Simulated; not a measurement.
# K2NiO2, HSE06: a self-consistent calculation at fixed positions

Program: an electronic-structure code (development build), plane waves with its own PAW datasets. The cell matches entry 1530497 of the Crystallography Open Database, at 1.039 times its volume per atom.

## Input

Lengths are in Å, energies in eV and positions fractional. Keys for the starting density, mixing and convergence are left out.

```yaml
crystal:
  lattice:
    - [0.0, 4.003876, 0.0]
    - [4.003876, 0.0, 0.0]
    - [2.001938, 2.001938, -6.502146]
  atoms:
    - { symbol: K, position: [0.6574, 0.6574, 0.6852] }
    - { symbol: K, position: [0.3426, 0.3426, 0.3148] }
    - { symbol: Ni, position: [0.0, 0.0, 0.0], spin: 2.0 }
    - { symbol: O, position: [0.8686, 0.8686, 0.2628] }
    - { symbol: O, position: [0.1314, 0.1314, 0.7372] }
kpoints:
  mp_grid: { grid: [5, 5, 3], shift: [0, 0, 0] }
magnetization:
  spin_polarized: true
scf:
  occupations: { method: fermi_dirac }
hamiltonian:
  pseudopotentials: { kind: paw }
  xc: hse06
basis:
  ecutwfc: 420
```

## Result

- Free energy: -10050.9271 eV per cell, -2010.1854 eV per atom (its zero depends on the PAW datasets)
- Energy extrapolated to zero smearing: -10050.9271 eV per cell
- Valence electrons: 48
- k-points at the start of the run: 24
- Spin: collinear
- Total spin moment of the cell: about 2.0 μB

Electrons near each atom are the smooth valence density's integral over a sphere (radii in Å: K 1.40, Ni 1.38, O 0.95). The spheres may overlap, only waves up to 11 Å⁻¹ are summed, and the values aren't ionic charges. The spin moments are the program's own, from other spheres that don't overlap.

| Atom | Electrons | Spin moment, μB |
|---|---|---|
| K 1 | 7.85 | 0.00 |
| K 2 | 7.85 | 0.00 |
| Ni 3 | 18.46 | 1.43 |
| O 4 | 5.67 | 0.25 |
| O 5 | 5.67 | 0.25 |

Long-wave Fourier components of the smooth valence density, as its integral over the cell times exp(-iG·r), in electrons:

| h k l | d, Å | Re | Im |
|---|---|---|---|
| 0 0 1 | 6.502 | 9.69 | 0.00 |
| 0 1 0 | 3.827 | 15.2 | 0.00 |
| 0 1 1 | 3.827 | 15.2 | 0.00 |
| 1 0 0 | 3.827 | 15.2 | 0.00 |
| 1 0 1 | 3.827 | 15.2 | 0.00 |
| 0 0 2 | 3.251 | -3.11 | 0.00 |
| 0 1 2 | 2.941 | 16.0 | 0.00 |
| 0 1 -1 | 2.941 | 16.0 | 0.00 |
| 1 0 2 | 2.941 | 16.0 | 0.00 |
| 1 0 -1 | 2.941 | 16.0 | 0.00 |
| 1 1 1 | 2.831 | 31.3 | 0.00 |
| 1 -1 0 | 2.831 | 31.3 | 0.00 |
| 1 1 0 | 2.596 | 8.24 | 0.00 |
| 1 1 2 | 2.596 | 8.24 | 0.00 |

This state isn't known to be the ground state.
